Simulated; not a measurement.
# BaNd2NiO5, PBE: a self-consistent calculation at fixed positions

Program: an electronic-structure code (development build), plane waves with its own PAW datasets. The cell matches entry 2002116 of the Crystallography Open Database, at 0.971 times its volume per atom.

## Input

Lengths are in Å, energies in eV and positions fractional. Keys for the starting density, mixing and convergence are left out.

```yaml
crystal:
  lattice:
    - [0.0, 5.874442, 0.0]
    - [3.791847, 0.0, 0.0]
    - [1.895924, 2.937221, -5.767985]
  atoms:
    - { symbol: Ba, position: [0.0, 0.0, 0.0] }
    - { symbol: Nd, position: [0.7023, 0.2023, 0.5954] }
    - { symbol: Nd, position: [0.2977, 0.7977, 0.4046] }
    - { symbol: Ni, position: [0.5, 0.5, 0.0] }
    - { symbol: O, position: [0.112, 0.356, 0.288] }
    - { symbol: O, position: [0.6, 0.356, 0.288] }
    - { symbol: O, position: [0.888, 0.644, 0.712] }
    - { symbol: O, position: [0.4, 0.644, 0.712] }
    - { symbol: O, position: [0.5, 0.0, 0.0] }
kpoints:
  mp_grid: { grid: [4, 5, 3], shift: [0.0, 0.0, 0.0] }
magnetization:
  spin_polarized: false
scf:
  occupations: { method: fermi_dirac }
  lower_state_search: "off"
hamiltonian:
  pseudopotentials: { kind: paw }
  xc: pbe
basis:
  ecutwfc: 420
```

## Result

- Free energy: -29296.0171 eV per cell, -3255.1130 eV per atom (its zero depends on the PAW datasets)
- Energy extrapolated to zero smearing: -29295.4681 eV per cell
- Valence electrons: 86
- k-points at the start of the run: 31
- Spin: not polarised

Electrons near each atom are the smooth valence density's integral over a sphere (radii in Å: Ba 1.40, Nd 1.40, Ni 1.38, O 0.95). The spheres may overlap, only waves up to 11 Å⁻¹ are summed, and the values aren't ionic charges.

| Atom | Electrons |
|---|---|
| Ba 1 | 7.36 |
| Nd 2 | 11.67 |
| Nd 3 | 11.67 |
| Ni 4 | 18.03 |
| O 5 | 5.64 |
| O 6 | 5.64 |
| O 7 | 5.64 |
| O 8 | 5.64 |
| O 9 | 5.75 |

Long-wave Fourier components of the smooth valence density, as its integral over the cell times exp(-iG·r), in electrons:

| h k l | d, Å | Re | Im |
|---|---|---|---|
| 0 0 1 | 5.768 | 5.75 | 0.00 |
| 1 0 0 | 5.235 | -21.7 | 0.00 |
| 1 0 1 | 5.235 | -21.7 | 0.00 |
| 0 1 0 | 3.602 | -12.7 | 0.00 |
| 0 1 1 | 3.602 | -12.7 | 0.00 |
| 1 0 2 | 3.217 | -2.94 | 0.00 |
| 1 0 -1 | 3.217 | -2.94 | 0.00 |
| 1 1 1 | 3.186 | -0.48 | 0.00 |
| 1 -1 0 | 3.186 | -0.48 | 0.00 |
| 2 0 1 | 2.937 | 16.1 | 0.00 |
| 0 0 2 | 2.884 | 9.80 | 0.00 |
| 1 1 2 | 2.789 | 21.5 | 0.00 |
| 1 -1 -1 | 2.789 | 21.5 | 0.00 |
| 1 1 0 | 2.789 | 21.5 | 0.00 |

This state isn't known to be the ground state.
